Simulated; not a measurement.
# Zn2SrSb2, a composed functional: a self-consistent calculation at fixed positions

Program: an electronic-structure code (development build), plane waves with its own PAW datasets. The cell is a known structure type with other elements put in, at an estimated volume, with no exact symmetry. It was generated, and needn't be a real material.

## Input

Lengths are in Å, energies in eV and positions fractional. Keys for the starting density, mixing and convergence are left out.

```yaml
crystal:
  lattice:
    - [2.17981789, 3.78434481, 0.1485309]
    - [-2.21895409, 3.8069402, 0.14742495]
    - [0.00189619, 0.29298529, 7.73491759]
  atoms:
    - { symbol: Zn, position: [0.349634, 0.342406, 0.648978] }
    - { symbol: Zn, position: [0.698213, 0.683218, 0.370443] }
    - { symbol: Sr, position: [0.992772, 0.954639, 0.991303] }
    - { symbol: Sb, position: [0.346371, 0.324157, 0.267153] }
    - { symbol: Sb, position: [0.688201, 0.654485, 0.726757] }
kpoints:
  mp_grid: { grid: [5, 5, 3], shift: [0.0, 0.5, 0.5] }
magnetization:
  spin_polarized: false
scf:
  occupations: { method: fermi_dirac, width: 0.0257 }
  lower_state_search: "off"
hamiltonian:
  pseudopotentials: { kind: paw }
  xc: { exchange: slater, correlation: pbe }
basis:
  ecutwfc: 420
```

## Result

- Free energy: -22385.1154 eV per cell, -4477.0231 eV per atom (its zero depends on the PAW datasets)
- Energy extrapolated to zero smearing: -22385.1154 eV per cell
- Valence electrons: 64
- k-points at the start of the run: 38
- Spin: not polarised

Electrons near each atom are the smooth valence density's integral over a sphere (radii in Å: Zn 1.40, Sr 1.40, Sb 1.40). The spheres may overlap, only waves up to 11 Å⁻¹ are summed, and the values aren't ionic charges.

| Atom | Electrons |
|---|---|
| Zn 1 | 11.29 |
| Zn 2 | 11.29 |
| Sr 3 | 8.07 |
| Sb 4 | 13.26 |
| Sb 5 | 13.30 |

Long-wave Fourier components of the smooth valence density, as its integral over the cell times exp(-iG·r), in electrons:

| h k l | d, Å | Re | Im |
|---|---|---|---|
| 0 0 1 | 7.718 | -9.25 | 1.24 |
| 0 0 2 | 3.859 | -18.1 | 0.29 |
| 0 1 0 | 3.821 | -14.1 | 1.66 |
| 1 1 0 | 3.787 | -15.5 | 4.76 |
| 1 0 0 | 3.787 | -12.7 | 2.65 |
| 1 1 1 | 3.508 | 18.5 | 3.09 |
| 0 1 1 | 3.477 | 6.90 | -2.06 |
| 1 0 1 | 3.454 | 6.43 | -1.71 |
| 0 1 -1 | 3.374 | 16.3 | 2.18 |
| 1 0 -1 | 3.348 | 16.1 | -1.72 |
| 1 1 -1 | 3.301 | 7.17 | -0.63 |
| 1 1 2 | 2.813 | 22.6 | -3.36 |
| 0 1 2 | 2.768 | 3.28 | 5.35 |
| 1 0 2 | 2.757 | 3.09 | 3.27 |

This state isn't known to be the ground state.
